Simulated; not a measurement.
# SeTh, a composed functional: a self-consistent calculation at fixed positions

Program: an electronic-structure code (development build), plane waves with its own PAW datasets. The cell is disordered. It was generated, and needn't be a real material.

## Input

Lengths are in Å, energies in eV and positions fractional. Keys for the starting density, mixing and convergence are left out.

```yaml
crystal:
  lattice:
    - [3.953013, 0.193714, -0.141259]
    - [0.822222, 3.106077, 0.360844]
    - [0.384378, -0.776562, 4.491677]
  atoms:
    - { symbol: Se, position: [0.872876, 0.403711, 0.621854] }
    - { symbol: Th, position: [0.293146, 0.717983, 0.167147] }
kpoints:
  mp_grid: { grid: [5, 6, 4], shift: [0.5, 0.5, 0.5] }
magnetization:
  spin_polarized: false
scf:
  occupations: { method: fermi_dirac }
  lower_state_search: "off"
hamiltonian:
  pseudopotentials: { kind: paw }
  xc:
    exchange: { pbe: { weight: 1.0, kappa: 1.071, mu: 0.1002 } }
    correlation: pbe
basis:
  ecutwfc: 420
```

## Result

- Free energy: -18398.2243 eV per cell, -9199.1121 eV per atom (its zero depends on the PAW datasets)
- Energy extrapolated to zero smearing: -18398.1973 eV per cell
- Valence electrons: 28
- k-points at the start of the run: 60
- Spin: not polarised

Electrons near each atom are the smooth valence density's integral over a sphere (radii in Å: Se 1.40, Th 1.40). The spheres may overlap, only waves up to 11 Å⁻¹ are summed, and the values aren't ionic charges.

| Atom | Electrons |
|---|---|
| Se 1 | 15.02 |
| Th 2 | 8.57 |

Long-wave Fourier components of the smooth valence density, as the integral over the cell of the density times exp(-iG·r), in electrons:

| h k l | d, Å | Re | Im |
|---|---|---|---|
| 0 0 1 | 4.566 | -6.14 | 3.08 |
| 1 0 0 | 3.777 | 7.17 | 3.50 |
| 0 1 0 | 3.084 | -9.87 | -2.49 |
| 1 0 1 | 2.988 | -14.5 | -1.28 |
| 1 1 0 | 2.840 | 1.49 | -10.5 |
| 1 0 -1 | 2.838 | 2.31 | -12.8 |
| 0 1 -1 | 2.612 | -0.58 | 10.5 |
| 0 1 1 | 2.503 | 11.1 | 0.03 |
| 1 1 -1 | 2.415 | -4.01 | 9.35 |
| 1 1 1 | 2.408 | 8.30 | 3.58 |
| 0 0 2 | 2.283 | -0.62 | -10.5 |
| 1 -1 0 | 2.101 | -9.11 | -0.96 |
| 1 0 2 | 2.001 | 4.99 | -4.34 |
| 1 -1 1 | 1.954 | 6.31 | -3.18 |

This state isn't known to be the ground state.
